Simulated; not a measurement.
# Te4Cu2Al, PBE: a self-consistent calculation at fixed positions

Program: an electronic-structure code (development build), plane waves with its own PAW datasets. The cell is a crystal's, with a point defect. It was generated, and needn't be a real material.

## Input

Lengths are in Å, energies in eV and positions fractional. Keys for the starting density, mixing and convergence are left out.

```yaml
crystal:
  lattice:
    - [-0.053556, 5.961982, 0.000397]
    - [5.852792, -0.053556, -0.002156]
    - [2.901748, 2.953821, -5.87527]
  atoms:
    - { symbol: Te, position: [0.356648, 0.376699, 0.736553] }
    - { symbol: Te, position: [0.65857, 0.084946, 0.23533] }
    - { symbol: Te, position: [0.839171, 0.84846, 0.784214] }
    - { symbol: Te, position: [0.119724, 0.619055, 0.256318] }
    - { symbol: Cu, position: [0.019752, 0.991459, 0.018378] }
    - { symbol: Cu, position: [0.761465, 0.289457, 0.467201] }
    - { symbol: Al, position: [0.233371, 0.756084, 0.499017] }
kpoints:
  mp_grid: { grid: [4, 4, 3], shift: [0.5, 0.5, 0.0] }
magnetization:
  spin_polarized: false
scf:
  occupations: { method: fermi_dirac, width: 0.0185 }
  lower_state_search: "off"
hamiltonian:
  pseudopotentials: { kind: paw }
  xc: pbe
basis:
  ecutwfc: 420
```

## Result

- Free energy: -41707.3978 eV per cell, -5958.1997 eV per atom (its zero depends on the PAW datasets)
- Energy extrapolated to zero smearing: -41707.3944 eV per cell
- Valence electrons: 105
- k-points at the start of the run: 24
- Spin: not polarised

Electrons near each atom are the smooth valence density's integral over a sphere (radii in Å: Te 1.40, Cu 1.40, Al 1.40). The spheres may overlap, only waves up to 11 Å⁻¹ are summed, and the values aren't ionic charges.

| Atom | Electrons |
|---|---|
| Te 1 | 14.18 |
| Te 2 | 14.20 |
| Te 3 | 14.01 |
| Te 4 | 14.28 |
| Cu 5 | 18.85 |
| Cu 6 | 18.56 |
| Al 7 | 2.26 |

Long-wave Fourier components of the smooth valence density, as its integral over the cell times exp(-iG·r), in electrons:

| h k l | d, Å | Re | Im |
|---|---|---|---|
| 0 0 1 | 5.874 | 0.81 | -5.89 |
| 1 0 0 | 5.316 | 19.8 | 16.3 |
| 1 0 1 | 5.316 | 21.4 | -18.7 |
| 0 1 1 | 5.240 | 22.6 | 13.0 |
| 0 1 0 | 5.237 | 12.9 | -10.3 |
| 1 -1 0 | 4.215 | -0.04 | 1.59 |
| 1 1 1 | 4.139 | -1.01 | -3.61 |
| 1 -1 -1 | 3.425 | 29.5 | -41.1 |
| 1 -1 1 | 3.423 | 33.3 | 42.0 |
| 1 1 2 | 3.384 | 35.1 | -43.7 |
| 1 1 0 | 3.383 | 24.3 | 34.6 |
| 1 0 -1 | 3.273 | 10.6 | -7.54 |
| 1 0 2 | 3.273 | 5.69 | 11.8 |
| 0 1 2 | 3.256 | 11.8 | -17.7 |

This state isn't known to be the ground state.
